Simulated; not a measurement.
# Ho2Rh4, PBE0: a self-consistent calculation at fixed positions

Program: an electronic-structure code (development build), plane waves with its own PAW datasets. The cell is a known structure type with other elements put in, at an estimated volume. It was generated, and needn't be a real material.

## Input

Lengths are in Å, energies in eV and positions fractional. Keys for the starting density, mixing and convergence are left out.

```yaml
crystal:
  lattice:
    - [0.0, 3.708746, 3.708746]
    - [3.708746, 0.0, 3.708746]
    - [3.708746, 3.708746, 0.0]
  atoms:
    - { symbol: Ho, position: [0.0, 0.0, 0.0] }
    - { symbol: Ho, position: [0.25, 0.25, 0.25] }
    - { symbol: Rh, position: [0.625, 0.625, 0.625] }
    - { symbol: Rh, position: [0.125, 0.625, 0.625] }
    - { symbol: Rh, position: [0.625, 0.625, 0.125] }
    - { symbol: Rh, position: [0.625, 0.125, 0.625] }
kpoints:
  mp_grid: { grid: [3, 3, 3], shift: [0, 0, 0] }
magnetization:
  spin_polarized: false
scf:
  occupations: { method: fermi_dirac, width: 0.0124 }
hamiltonian:
  pseudopotentials: { kind: paw }
  xc: pbe0
basis:
  ecutwfc: 420
```

## Result

The hybrid ran on the mesh above. Its free energy and density were then corrected to a 4×4×4 mesh, by adding the change that a PBE run showed between the two meshes.

- Free energy: -48246.8971 eV per cell, -8041.1495 eV per atom (its zero depends on the PAW datasets)
- Valence electrons: 110
- Spin: not polarised

Electrons near each atom are the smooth valence density's integral over a sphere (radii in Å: Ho 1.40, Rh 1.40). The spheres may overlap, only waves up to 11 Å⁻¹ are summed, and the values aren't ionic charges.

| Atom | Electrons |
|---|---|
| Ho 1 | 18.88 |
| Ho 2 | 18.88 |
| Rh 3 | 16.53 |
| Rh 4 | 16.53 |
| Rh 5 | 16.53 |
| Rh 6 | 16.53 |

Long-wave Fourier components of the smooth valence density, as its integral over the cell times exp(-iG·r), in electrons:

| h k l | d, Å | Re | Im |
|---|---|---|---|
| 0 0 1 | 4.282 | -2.68 | 2.68 |
| 0 1 0 | 4.282 | -2.68 | 2.68 |
| 1 0 0 | 4.282 | -2.68 | 2.68 |
| 1 1 1 | 4.282 | -2.68 | -2.68 |
| 0 1 -1 | 2.623 | 24.1 | 0.00 |
| 1 0 -1 | 2.623 | 24.1 | 0.00 |
| 1 1 2 | 2.623 | 24.1 | 0.00 |
| 1 -1 0 | 2.623 | 24.1 | 0.00 |
| 1 2 1 | 2.623 | 24.1 | 0.00 |
| 2 1 1 | 2.623 | 24.1 | 0.00 |
| 0 1 2 | 2.236 | 21.6 | 21.6 |
| 0 2 1 | 2.236 | 21.6 | 21.6 |
| 1 0 2 | 2.236 | 21.6 | 21.6 |
| 1 1 -1 | 2.236 | 21.6 | -21.6 |

This state isn't known to be the ground state.
